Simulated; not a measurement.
# Cl5Se2Pd, PBE: a self-consistent calculation at fixed positions

Program: an electronic-structure code (development build), plane waves with its own PAW datasets. The cell is a crystal's, with a point defect. It was generated, and needn't be a real material.

## Input

Lengths are in Å, energies in eV and positions fractional. Keys for the starting density, mixing and convergence are left out.

```yaml
crystal:
  lattice:
    - [4.351351, 0.0232, 0.005553]
    - [-0.500991, 7.051012, -0.046785]
    - [-1.156564, -2.237302, 7.728044]
  atoms:
    - { symbol: Cl, position: [0.228907, 0.1933, 0.456488] }
    - { symbol: Se, position: [0.347808, 0.200578, 0.190293] }
    - { symbol: Se, position: [0.645404, 0.770001, 0.79085] }
    - { symbol: Cl, position: [0.35962, 0.137077, 0.843521] }
    - { symbol: Cl, position: [0.677681, 0.850231, 0.172621] }
    - { symbol: Pd, position: [0.987505, 0.994689, 0.998106], spin: 1.0 }
    - { symbol: Cl, position: [0.072391, 0.508215, 0.219889] }
    - { symbol: Cl, position: [0.919752, 0.512126, 0.776452] }
kpoints:
  mp_grid: { grid: [4, 3, 3], shift: [0.5, 0.0, 0.0] }
magnetization:
  spin_polarized: true
scf:
  occupations: { method: fermi_dirac }
hamiltonian:
  pseudopotentials: { kind: paw }
  xc: pbe
basis:
  ecutwfc: 420
```

## Result

- Free energy: -23309.6379 eV per cell, -2913.7047 eV per atom (its zero depends on the PAW datasets)
- Energy extrapolated to zero smearing: -23309.6222 eV per cell
- Valence electrons: 85
- k-points at the start of the run: 18
- Spin: collinear
- Total spin moment of the cell: about 0.9 μB

Electrons near each atom are the smooth valence density's integral over a sphere (radii in Å: Cl 1.28, Se 1.40, Pd 1.40). The spheres may overlap, only waves up to 11 Å⁻¹ are summed, and the values aren't ionic charges. The spin moments are the program's own, from other spheres that don't overlap.

| Atom | Electrons | Spin moment, μB |
|---|---|---|
| Cl 1 | 6.12 | 0.01 |
| Se 2 | 14.98 | 0.00 |
| Se 3 | 14.96 | 0.31 |
| Cl 4 | 6.11 | 0.02 |
| Cl 5 | 6.09 | 0.07 |
| Pd 6 | 17.57 | 0.05 |
| Cl 7 | 6.05 | 0.01 |
| Cl 8 | 6.13 | 0.08 |

Long-wave Fourier components of the smooth valence density, as its integral over the cell times exp(-iG·r), in electrons:

| h k l | d, Å | Re | Im |
|---|---|---|---|
| 0 0 1 | 7.715 | 28.4 | -1.33 |
| 0 1 0 | 6.764 | 20.0 | -3.46 |
| 0 1 -1 | 5.999 | 37.4 | 6.88 |
| 0 1 1 | 4.493 | -2.47 | 1.50 |
| 1 0 0 | 4.281 | 3.18 | -3.24 |
| 1 0 -1 | 4.040 | 25.4 | 5.89 |
| 0 0 2 | 3.857 | -14.8 | 0.67 |
| 0 1 -2 | 3.854 | 22.2 | -6.74 |
| 1 -1 0 | 3.811 | 28.7 | -2.62 |
| 1 1 -1 | 3.540 | -8.67 | 1.72 |
| 1 0 1 | 3.504 | -9.75 | 2.37 |
| 0 2 -1 | 3.482 | 12.7 | 1.72 |
| 1 1 0 | 3.451 | -27.2 | -1.98 |
| 1 -1 1 | 3.432 | 7.18 | -0.62 |

This state isn't known to be the ground state.
